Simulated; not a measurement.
# I2O4Sr2Bi2Be, a composed functional: a self-consistent calculation at fixed positions

Program: an electronic-structure code (development build), plane waves with its own PAW datasets. The cell is a crystal's, with a point defect. It was generated, and needn't be a real material.

## Input

Lengths are in Å, energies in eV and positions fractional. Keys for the starting density, mixing and convergence are left out.

```yaml
crystal:
  lattice:
    - [5.821722, -0.066541, -0.006905]
    - [2.987542, -6.725847, -0.049652]
    - [0.006745, -0.039162, -5.813543]
  atoms:
    - { symbol: I, position: [0.72947, 0.534407, 0.770914] }
    - { symbol: I, position: [0.267938, 0.47014, 0.291188] }
    - { symbol: O, position: [0.21129, 0.007601, 0.985247] }
    - { symbol: O, position: [0.778074, 0.996127, 0.501462] }
    - { symbol: O, position: [0.762395, 0.013512, 0.014221] }
    - { symbol: O, position: [0.26258, 0.971747, 0.493429] }
    - { symbol: Sr, position: [0.413167, 0.161729, 0.753372] }
    - { symbol: Sr, position: [0.552569, 0.851827, 0.234407] }
    - { symbol: Bi, position: [0.075899, 0.877484, 0.801658] }
    - { symbol: Bi, position: [0.936021, 0.172514, 0.209042] }
    - { symbol: Be, position: [0.040881, 0.594535, 0.613687] }
kpoints:
  mp_grid: { grid: [4, 3, 3], shift: [0.5, 0.0, 0.5] }
magnetization:
  spin_polarized: false
scf:
  occupations: { method: fermi_dirac }
  lower_state_search: "off"
hamiltonian:
  pseudopotentials: { kind: paw }
  xc: { exchange: rpw86, correlation: pbe }
basis:
  ecutwfc: 420
```

## Result

- Free energy: -49646.3698 eV per cell, -4513.3063 eV per atom (its zero depends on the PAW datasets)
- Energy extrapolated to zero smearing: -49646.3036 eV per cell
- Valence electrons: 110
- k-points at the start of the run: 18
- Spin: not polarised

Electrons near each atom are the smooth valence density's integral over a sphere (radii in Å: I 1.40, O 0.95, Sr 1.40, Bi 1.40, Be 1.31). The spheres may overlap, only waves up to 11 Å⁻¹ are summed, and the values aren't ionic charges.

| Atom | Electrons |
|---|---|
| I 1 | 15.19 |
| I 2 | 15.17 |
| O 3 | 5.99 |
| O 4 | 5.58 |
| O 5 | 5.77 |
| O 6 | 5.66 |
| Sr 7 | 8.19 |
| Sr 8 | 8.28 |
| Bi 9 | 13.35 |
| Bi 10 | 12.86 |
| Be 11 | 2.14 |

Long-wave Fourier components of the smooth valence density, as its integral over the cell times exp(-iG·r), in electrons:

| h k l | d, Å | Re | Im |
|---|---|---|---|
| 0 1 0 | 6.691 | 16.4 | -1.08 |
| 0 0 1 | 5.813 | 4.71 | 0.99 |
| 1 1 0 | 5.383 | 7.78 | -3.66 |
| 1 0 0 | 5.293 | 8.01 | -2.52 |
| 0 1 1 | 4.418 | -4.59 | 0.00 |
| 0 1 -1 | 4.359 | 16.9 | -1.75 |
| 1 1 1 | 3.964 | 14.5 | -5.62 |
| 1 1 -1 | 3.935 | -3.68 | -6.67 |
| 1 0 -1 | 3.921 | 14.8 | 4.26 |
| 1 0 1 | 3.907 | -4.65 | 5.34 |
| 1 2 0 | 3.580 | 12.3 | -1.91 |
| 1 -1 0 | 3.502 | 9.24 | 0.48 |
| 0 2 0 | 3.345 | 31.0 | 1.29 |
| 1 2 1 | 3.065 | -41.8 | 9.38 |

This state isn't known to be the ground state.
